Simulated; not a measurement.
# Cs2Se4Ag6, PBE: a self-consistent calculation at fixed positions

Program: an electronic-structure code (development build), plane waves with its own PAW datasets. The cell is a known structure type with other elements put in, then strained and with its atoms displaced. It was generated, and needn't be a real material.

## Input

Lengths are in Å, energies in eV and positions fractional. Keys for the starting density, mixing and convergence are left out.

```yaml
crystal:
  lattice:
    - [-0.00048, 4.395608, 0.001732]
    - [8.213912, -2.198701, -0.003721]
    - [3.566428, -0.003699, -8.397694]
  atoms:
    - { symbol: Cs, position: [0.144824, 0.261394, 0.960135] }
    - { symbol: Cs, position: [0.875079, 0.734551, 0.045781] }
    - { symbol: Se, position: [0.17447, 0.380757, 0.312277] }
    - { symbol: Se, position: [0.792039, 0.605383, 0.691651] }
    - { symbol: Ag, position: [0.588993, 0.1885, 0.352294] }
    - { symbol: Ag, position: [0.4018, 0.812992, 0.648463] }
    - { symbol: Ag, position: [0.687555, 0.374875, 0.573154] }
    - { symbol: Ag, position: [0.317671, 0.625373, 0.425306] }
    - { symbol: Ag, position: [0.059786, 0.115356, 0.604921] }
    - { symbol: Ag, position: [0.952376, 0.880923, 0.408035] }
    - { symbol: Se, position: [0.525055, 0.041945, 0.769773] }
    - { symbol: Se, position: [0.4836, 0.958999, 0.232941] }
kpoints:
  mp_grid: { grid: [4, 3, 2], shift: [0.0, 0.5, 0.5] }
magnetization:
  spin_polarized: false
scf:
  occupations: { method: fermi_dirac }
  lower_state_search: "off"
hamiltonian:
  pseudopotentials: { kind: paw }
  xc: pbe
basis:
  ecutwfc: 420
```

## Result

- Free energy: -78766.0671 eV per cell, -6563.8389 eV per atom (its zero depends on the PAW datasets)
- Energy extrapolated to zero smearing: -78766.0640 eV per cell
- Valence electrons: 196
- k-points at the start of the run: 12
- Spin: not polarised

Electrons near each atom are the smooth valence density's integral over a sphere (radii in Å: Cs 1.40, Se 1.40, Ag 1.40). The spheres may overlap, only waves up to 11 Å⁻¹ are summed, and the values aren't ionic charges.

| Atom | Electrons |
|---|---|
| Cs 1 | 6.71 |
| Cs 2 | 6.71 |
| Se 3 | 15.03 |
| Se 4 | 15.02 |
| Ag 5 | 18.10 |
| Ag 6 | 18.06 |
| Ag 7 | 18.08 |
| Ag 8 | 18.05 |
| Ag 9 | 18.10 |
| Ag 10 | 18.08 |
| Se 11 | 15.12 |
| Se 12 | 15.10 |

Long-wave Fourier components of the smooth valence density, as the integral over the cell of the density times exp(-iG·r), in electrons:

| h k l | d, Å | Re | Im |
|---|---|---|---|
| 0 0 1 | 8.396 | -75.6 | 0.92 |
| 0 1 0 | 7.559 | 19.7 | -0.83 |
| 0 1 1 | 7.187 | -4.16 | 0.14 |
| 0 1 -1 | 4.767 | 11.0 | -0.56 |
| 0 1 2 | 4.491 | -11.1 | 1.20 |
| 1 0 0 | 4.221 | -18.6 | -0.38 |
| 1 -1 0 | 4.221 | -18.9 | -1.44 |
| 0 0 2 | 4.198 | -16.4 | -0.01 |
| 0 2 1 | 4.098 | 25.0 | 1.11 |
| 1 -1 -1 | 3.949 | -13.7 | -1.02 |
| 1 0 1 | 3.947 | -14.5 | -0.64 |
| 0 2 0 | 3.780 | -0.91 | 0.27 |
| 1 0 -1 | 3.617 | 17.5 | 1.44 |
| 1 -1 1 | 3.615 | 17.5 | 2.86 |

This state isn't known to be the ground state.
